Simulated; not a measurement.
# Pt3GaPr, PBE: a self-consistent calculation at fixed positions

Program: an electronic-structure code (development build), plane waves with its own PAW datasets. The cell is a known structure type with other elements put in, then strained and with its atoms displaced. It was generated, and needn't be a real material.

## Input

Lengths are in Å, energies in eV and positions fractional. Keys for the starting density, mixing and convergence are left out.

```yaml
crystal:
  lattice:
    - [4.274443, -0.086575, -0.181367]
    - [-0.086575, 4.133616, -0.051839]
    - [-0.229761, -0.065671, 5.385979]
  atoms:
    - { symbol: Pt, position: [0.00111, 0.507468, 0.499296] }
    - { symbol: Pt, position: [0.48287, 0.011274, 0.495354] }
    - { symbol: Ga, position: [0.500052, 0.494087, 0.656103] }
    - { symbol: Pr, position: [0.999907, 0.004, 0.992175] }
    - { symbol: Pt, position: [0.49892, 0.501548, 0.106763] }
kpoints:
  mp_grid: { grid: [4, 4, 4], shift: [0.5, 0.0, 0.0] }
magnetization:
  spin_polarized: false
scf:
  occupations: { method: fermi_dirac }
  lower_state_search: "off"
hamiltonian:
  pseudopotentials: { kind: paw }
  xc: pbe
basis:
  ecutwfc: 420
```

## Result

- Free energy: -48288.8616 eV per cell, -9657.7723 eV per atom (its zero depends on the PAW datasets)
- Energy extrapolated to zero smearing: -48288.6180 eV per cell
- Valence electrons: 80
- k-points at the start of the run: 32
- Spin: not polarised

Electrons near each atom are the smooth valence density's integral over a sphere (radii in Å: Pt 1.40, Ga 1.40, Pr 1.40). The spheres may overlap, only waves up to 11 Å⁻¹ are summed, and the values aren't ionic charges.

| Atom | Electrons |
|---|---|
| Pt 1 | 17.11 |
| Pt 2 | 17.22 |
| Ga 3 | 13.47 |
| Pr 4 | 10.35 |
| Pt 5 | 17.03 |

Long-wave Fourier components of the smooth valence density, as its integral over the cell times exp(-iG·r), in electrons:

| h k l | d, Å | Re | Im |
|---|---|---|---|
| 0 0 1 | 5.370 | -15.2 | -0.01 |
| 1 0 0 | 4.260 | -16.2 | -1.69 |
| 0 1 0 | 4.130 | -16.2 | -0.80 |
| 1 0 -1 | 3.486 | 2.47 | 1.26 |
| 0 1 -1 | 3.318 | 1.97 | 1.04 |
| 0 1 1 | 3.231 | 2.58 | -0.25 |
| 1 0 1 | 3.206 | 2.04 | 1.12 |
| 1 -1 0 | 3.031 | 3.98 | -2.40 |
| 1 1 0 | 2.904 | 3.70 | 0.39 |
| 1 -1 -1 | 2.687 | 26.5 | 0.93 |
| 0 0 2 | 2.685 | 23.1 | -16.3 |
| 1 1 -1 | 2.642 | 26.6 | -2.13 |
| 1 -1 1 | 2.594 | 25.8 | 4.09 |
| 1 1 1 | 2.475 | 23.7 | 1.27 |

This state isn't known to be the ground state.
